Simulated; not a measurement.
# CsFe2Sb2, HSE06: a self-consistent calculation at fixed positions

Program: an electronic-structure code (development build), plane waves with its own PAW datasets. The cell is strained, with displaced atoms. It was generated, and needn't be a real material.

## Input

Lengths are in Å, energies in eV and positions fractional. Keys for the starting density, mixing and convergence are left out.

```yaml
crystal:
  lattice:
    - [-0.036186, 4.293696, 0.031868]
    - [4.042751, -0.036186, -0.01978]
    - [2.039307, 2.070716, -7.702332]
  atoms:
    - { symbol: Cs, position: [0.021274, 0.026385, 0.990027] }
    - { symbol: Fe, position: [0.766691, 0.234045, 0.513269], spin: -2.8 }
    - { symbol: Fe, position: [0.217155, 0.728483, 0.500542], spin: 2.8 }
    - { symbol: Sb, position: [0.367193, 0.375758, 0.268859] }
    - { symbol: Sb, position: [0.654741, 0.598903, 0.745774] }
  symmetry: { detect: false, time_reversal: true }
kpoints:
  mp_grid: { grid: [3, 3, 1], shift: [0, 0, 0] }
magnetization:
  spin_polarized: true
scf:
  occupations: { method: gaussian, width: 0.0271 }
hamiltonian:
  pseudopotentials: { kind: paw }
  xc: hse06
basis:
  ecutwfc: 420
```

## Result

The hybrid ran on the mesh above. Its free energy and density were then corrected to a 4×5×3 mesh, by adding the change that a PBE run showed between the two meshes.

- Free energy: -27611.1801 eV per cell, -5522.2360 eV per atom (its zero depends on the PAW datasets)
- Valence electrons: 71
- k-points at the start of the run: 5
- Spin: collinear
- Total spin moment of the cell: about 0.0 μB

Electrons near each atom are the smooth valence density's integral over a sphere (radii in Å: Cs 1.40, Fe 1.40, Sb 1.40). The spheres may overlap, only waves up to 11 Å⁻¹ are summed, and the values aren't ionic charges. The spin moments are the program's own, from other spheres that don't overlap.

| Atom | Electrons | Spin moment, μB |
|---|---|---|
| Cs 1 | 6.74 | 0.00 |
| Fe 2 | 15.14 | -3.45 |
| Fe 3 | 15.16 | 3.42 |
| Sb 4 | 13.20 | 0.01 |
| Sb 5 | 13.25 | -0.03 |

Long-wave Fourier components of the smooth valence density, as its integral over the cell times exp(-iG·r), in electrons:

| h k l | d, Å | Re | Im |
|---|---|---|---|
| 0 0 1 | 7.707 | -24.6 | 1.86 |
| 1 0 0 | 4.151 | -4.83 | 0.52 |
| 1 0 1 | 4.120 | -16.6 | 1.49 |
| 0 1 1 | 3.919 | -6.66 | -0.77 |
| 0 1 0 | 3.901 | -12.4 | -2.12 |
| 0 0 2 | 3.854 | 8.66 | 0.29 |
| 1 0 -1 | 3.319 | 16.6 | -1.33 |
| 1 0 2 | 3.271 | 22.7 | -2.49 |
| 0 1 2 | 3.192 | 16.9 | -0.43 |
| 0 1 -1 | 3.163 | 15.6 | 0.81 |
| 1 -1 0 | 2.969 | -2.15 | -0.99 |
| 1 1 1 | 2.918 | -1.39 | -3.98 |
| 1 -1 -1 | 2.786 | 19.6 | -0.11 |
| 1 -1 1 | 2.754 | 25.7 | -2.52 |

This state isn't known to be the ground state.
